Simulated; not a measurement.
# Tb2Cs2Ca2Se6, PBE: a self-consistent calculation at fixed positions

Program: an electronic-structure code (development build), plane waves with its own PAW datasets. The cell is a known structure type with other elements put in, then strained and with its atoms displaced. It was generated, and needn't be a real material.

## Input

Lengths are in Å, energies in eV and positions fractional. Keys for the starting density, mixing and convergence are left out.

```yaml
crystal:
  lattice:
    - [4.254427, 0.020726, -0.041589]
    - [2.08871, -7.924991, -0.031759]
    - [0.108429, -0.015389, -11.286881]
  atoms:
    - { symbol: Tb, position: [0.019171, 0.998983, 0.011925] }
    - { symbol: Tb, position: [0.002589, 0.000348, 0.50737] }
    - { symbol: Cs, position: [0.768426, 0.511842, 0.760871] }
    - { symbol: Cs, position: [0.266673, 0.477585, 0.237924] }
    - { symbol: Ca, position: [0.483452, 0.100286, 0.757287] }
    - { symbol: Ca, position: [0.555312, 0.906546, 0.254591] }
    - { symbol: Se, position: [0.37738, 0.236242, 0.960292] }
    - { symbol: Se, position: [0.636328, 0.74251, 0.459489] }
    - { symbol: Se, position: [0.625518, 0.755288, 0.052083] }
    - { symbol: Se, position: [0.385017, 0.23785, 0.545967] }
    - { symbol: Se, position: [0.0684, 0.886925, 0.743486] }
    - { symbol: Se, position: [0.944186, 0.115927, 0.248599] }
kpoints:
  mp_grid: { grid: [5, 3, 2], shift: [0.5, 0.5, 0.5] }
magnetization:
  spin_polarized: false
scf:
  occupations: { method: fermi_dirac }
  lower_state_search: "off"
hamiltonian:
  pseudopotentials: { kind: paw }
  xc: pbe
basis:
  ecutwfc: 420
```

## Result

- Free energy: -67685.0637 eV per cell, -5640.4220 eV per atom (its zero depends on the PAW datasets)
- Energy extrapolated to zero smearing: -67684.2065 eV per cell
- Valence electrons: 172
- k-points at the start of the run: 15
- Spin: not polarised

Electrons near each atom are the smooth valence density's integral over a sphere (radii in Å: Tb 1.40, Cs 1.40, Ca 1.40, Se 1.40). The spheres may overlap, only waves up to 11 Å⁻¹ are summed, and the values aren't ionic charges.

| Atom | Electrons |
|---|---|
| Tb 1 | 16.81 |
| Tb 2 | 16.79 |
| Cs 3 | 6.70 |
| Cs 4 | 6.70 |
| Ca 5 | 8.77 |
| Ca 6 | 8.75 |
| Se 7 | 15.13 |
| Se 8 | 15.03 |
| Se 9 | 15.11 |
| Se 10 | 15.08 |
| Se 11 | 15.15 |
| Se 12 | 15.17 |

Long-wave Fourier components of the smooth valence density, as its integral over the cell times exp(-iG·r), in electrons:

| h k l | d, Å | Re | Im |
|---|---|---|---|
| 0 0 1 | 11.285 | 0.62 | -1.19 |
| 0 1 0 | 7.935 | 59.4 | -0.83 |
| 0 1 1 | 6.500 | 5.10 | -1.09 |
| 0 1 -1 | 6.482 | -5.01 | -1.31 |
| 0 0 2 | 5.643 | 23.0 | -6.91 |
| 0 1 2 | 4.605 | 10.5 | -3.99 |
| 0 1 -2 | 4.592 | 7.84 | 4.50 |
| 1 0 0 | 4.119 | 1.76 | 0.17 |
| 1 1 0 | 4.099 | 0.53 | -1.35 |
| 0 2 0 | 3.967 | -5.74 | -4.05 |
| 1 0 1 | 3.892 | 12.6 | -2.72 |
| 1 1 1 | 3.877 | -15.0 | -1.03 |
| 1 0 -1 | 3.847 | -14.1 | -2.43 |
| 1 1 -1 | 3.829 | 12.7 | -1.76 |

This state isn't known to be the ground state.
